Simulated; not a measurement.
# Te3, HSE06 with spin-orbit coupling: a self-consistent calculation at fixed positions

Program: an electronic-structure code (development build), plane waves with its own PAW datasets. The cell matches entry 2310839 of the Crystallography Open Database, at 0.983 times its volume per atom.

## Input

Lengths are in Å, energies in eV and positions fractional. Keys for the starting density, mixing and convergence are left out.

```yaml
crystal:
  lattice:
    - [4.4316, 0.0, 0.0]
    - [-2.2158, 3.837879, 0.0]
    - [0.0, 0.0, 5.894946]
  atoms:
    - { symbol: Te, position: [0.2633, 0.0, 0.3333] }
    - { symbol: Te, position: [0.0, 0.2633, 0.66663] }
    - { symbol: Te, position: [0.7367, 0.7367, 0.99997] }
kpoints:
  mp_grid: { grid: [3, 3, 2], shift: [0, 0, 0] }
magnetization:
  noncollinear: true
  spin_orbit: true
scf:
  occupations: { method: fermi_dirac }
hamiltonian:
  pseudopotentials: { kind: paw_fr }
  xc: hse06
basis:
  ecutwfc: 420
```

## Result

The hybrid ran on the mesh above. Its free energy and density were then corrected to a 5×5×3 mesh, by adding the change that a PBE run showed between the two meshes.

- Free energy: -20946.6718 eV per cell, -6982.2239 eV per atom (its zero depends on the PAW datasets)
- Valence electrons: 48
- k-points at the start of the run: 6
- Spin: spinor wavefunctions, with every site's spin moment under 0.01 μB

Electrons near each atom are the smooth valence density's integral over a sphere (radii in Å: Te 1.40). The spheres may overlap, only waves up to 11 Å⁻¹ are summed, and the values aren't ionic charges.

| Atom | Electrons |
|---|---|
| Te 1 | 14.01 |
| Te 2 | 14.01 |
| Te 3 | 14.01 |

Long-wave Fourier components of the smooth valence density, as its integral over the cell times exp(-iG·r), in electrons:

| h k l | d, Å | Re | Im |
|---|---|---|---|
| 0 1 0 | 3.838 | 9.27 | 0.00 |
| 1 0 0 | 3.838 | 9.27 | 0.00 |
| 1 -1 0 | 3.838 | 9.27 | 0.00 |
| 1 0 1 | 3.216 | -13.9 | 24.1 |
| 1 0 -1 | 3.216 | 3.16 | 5.48 |
| 1 -1 1 | 3.216 | -6.33 | 0.00 |
| 1 -1 -1 | 3.216 | 27.8 | -0.01 |
| 0 1 1 | 3.216 | 3.16 | 5.48 |
| 0 1 -1 | 3.216 | -13.9 | 24.1 |
| 0 1 2 | 2.338 | -10.3 | 17.7 |
| 0 1 -2 | 2.338 | 2.41 | 4.17 |
| 1 0 2 | 2.338 | 2.41 | 4.17 |
| 1 0 -2 | 2.338 | -10.2 | 17.7 |
| 1 -1 2 | 2.338 | 20.5 | 0.01 |

This state isn't known to be the ground state.
